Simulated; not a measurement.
# Rb2SeCl6, PBE: a self-consistent calculation at fixed positions

Program: an electronic-structure code (development build), plane waves with its own PAW datasets. The cell is a known structure type with other elements put in, then strained and with its atoms displaced. It was generated, and needn't be a real material.

## Input

Lengths are in Å, energies in eV and positions fractional. Keys for the starting density, mixing and convergence are left out.

```yaml
crystal:
  lattice:
    - [0.04388, 4.756551, 4.800741]
    - [5.154332, -0.144532, 4.989153]
    - [5.097417, 4.888049, -0.087618]
  atoms:
    - { symbol: Rb, position: [0.251885, 0.252915, 0.254916] }
    - { symbol: Rb, position: [0.749597, 0.744434, 0.761709] }
    - { symbol: Se, position: [0.024316, 0.982264, 0.979692] }
    - { symbol: Cl, position: [0.778657, 0.230065, 0.230848] }
    - { symbol: Cl, position: [0.269002, 0.728889, 0.24054] }
    - { symbol: Cl, position: [0.248803, 0.746445, 0.764484] }
    - { symbol: Cl, position: [0.761121, 0.220809, 0.758852] }
    - { symbol: Cl, position: [0.218187, 0.235787, 0.778423] }
    - { symbol: Cl, position: [0.768271, 0.743489, 0.248137] }
kpoints:
  mp_grid: { grid: [3, 3, 3], shift: [0.5, 0.5, 0.5] }
magnetization:
  spin_polarized: false
scf:
  occupations: { method: fermi_dirac, width: 0.0746 }
  lower_state_search: "off"
hamiltonian:
  pseudopotentials: { kind: paw }
  xc: pbe
basis:
  ecutwfc: 420
```

## Result

- Free energy: -18490.5032 eV per cell, -2054.5004 eV per atom (its zero depends on the PAW datasets)
- Energy extrapolated to zero smearing: -18490.5032 eV per cell
- Valence electrons: 76
- k-points at the start of the run: 14
- Spin: not polarised

Electrons near each atom are the smooth valence density's integral over a sphere (radii in Å: Rb 1.40, Se 1.40, Cl 1.28). The spheres may overlap, only waves up to 11 Å⁻¹ are summed, and the values aren't ionic charges.

| Atom | Electrons |
|---|---|
| Rb 1 | 7.45 |
| Rb 2 | 7.45 |
| Se 3 | 14.96 |
| Cl 4 | 6.17 |
| Cl 5 | 6.17 |
| Cl 6 | 6.21 |
| Cl 7 | 6.19 |
| Cl 8 | 6.25 |
| Cl 9 | 6.19 |

Long-wave Fourier components of the smooth valence density, as the integral over the cell of the density times exp(-iG·r), in electrons:

| h k l | d, Å | Re | Im |
|---|---|---|---|
| 0 1 0 | 5.899 | 14.7 | 1.69 |
| 0 0 1 | 5.812 | 17.1 | 1.45 |
| 1 1 1 | 5.667 | 15.8 | 1.16 |
| 1 0 0 | 5.602 | 16.2 | -1.94 |
| 0 1 1 | 5.103 | 11.1 | 4.37 |
| 1 1 0 | 4.932 | 11.5 | -1.20 |
| 1 0 1 | 4.889 | 11.3 | 0.18 |
| 1 2 1 | 3.582 | 12.8 | 2.37 |
| 0 1 -1 | 3.574 | 13.3 | -1.69 |
| 1 -1 0 | 3.533 | 13.0 | 0.14 |
| 1 1 2 | 3.527 | 12.8 | 0.24 |
| 1 0 -1 | 3.512 | 13.0 | -3.73 |
| 2 1 1 | 3.379 | 12.9 | -2.23 |
| 0 2 1 | 3.091 | 8.56 | 3.45 |

This state isn't known to be the ground state.
